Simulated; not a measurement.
# Rb2I6Pt, r2SCAN: a self-consistent calculation at fixed positions

Program: an electronic-structure code (development build), plane waves with its own PAW datasets. The cell matches entry 7222602 of the Crystallography Open Database, at 1.003 times its volume per atom.

## Input

Lengths are in Å, energies in eV and positions fractional. Keys for the starting density, mixing and convergence are left out.

```yaml
crystal:
  lattice:
    - [0.0, 5.614357, 5.614357]
    - [5.614357, 0.0, 5.614357]
    - [5.614357, 5.614357, 0.0]
  atoms:
    - { symbol: Rb, position: [0.25, 0.25, 0.25] }
    - { symbol: Rb, position: [0.75, 0.75, 0.75] }
    - { symbol: I, position: [0.2392, 0.2392, 0.7608] }
    - { symbol: I, position: [0.7608, 0.7608, 0.2392] }
    - { symbol: I, position: [0.7608, 0.2392, 0.2392] }
    - { symbol: I, position: [0.2392, 0.7608, 0.7608] }
    - { symbol: I, position: [0.2392, 0.7608, 0.2392] }
    - { symbol: I, position: [0.7608, 0.2392, 0.7608] }
    - { symbol: Pt, position: [0.0, 0.0, 0.0] }
kpoints:
  mp_grid: { grid: [3, 3, 3], shift: [0.0, 0.0, 0.0] }
magnetization:
  spin_polarized: false
scf:
  occupations: { method: fermi_dirac }
  lower_state_search: "off"
hamiltonian:
  pseudopotentials: { kind: paw }
  xc: r2scan
basis:
  ecutwfc: 500
```

## Result

- Free energy: -64269.1730 eV per cell, -7141.0192 eV per atom (its zero depends on the PAW datasets)
- Energy extrapolated to zero smearing: -64269.1682 eV per cell
- Valence electrons: 138
- k-points at the start of the run: 4
- Spin: not polarised

Electrons near each atom are the smooth valence density's integral over a sphere (radii in Å: Rb 1.40, I 1.40, Pt 1.40). The spheres may overlap, only waves up to 11 Å⁻¹ are summed, and the values aren't ionic charges.

| Atom | Electrons |
|---|---|
| Rb 1 | 7.44 |
| Rb 2 | 7.44 |
| I 3 | 15.11 |
| I 4 | 15.11 |
| I 5 | 15.11 |
| I 6 | 15.11 |
| I 7 | 15.11 |
| I 8 | 15.11 |
| Pt 9 | 16.97 |

Long-wave Fourier components of the smooth valence density, as its integral over the cell times exp(-iG·r), in electrons:

| h k l | d, Å | Re | Im |
|---|---|---|---|
| 0 0 1 | 6.483 | 22.1 | 0.00 |
| 0 1 0 | 6.483 | 22.1 | 0.00 |
| 1 0 0 | 6.483 | 22.1 | 0.00 |
| 1 1 1 | 6.483 | 22.1 | 0.00 |
| 0 1 1 | 5.614 | 30.5 | 0.00 |
| 1 0 1 | 5.614 | 30.5 | 0.00 |
| 1 1 0 | 5.614 | 30.5 | 0.00 |
| 0 1 -1 | 3.970 | -0.27 | 0.00 |
| 1 0 -1 | 3.970 | -0.27 | 0.00 |
| 1 1 2 | 3.970 | -0.27 | 0.00 |
| 1 2 1 | 3.970 | -0.27 | 0.00 |
| 1 -1 0 | 3.970 | -0.27 | 0.00 |
| 2 1 1 | 3.970 | -0.27 | 0.00 |
| 0 1 2 | 3.386 | 10.5 | 0.00 |

This state isn't known to be the ground state.
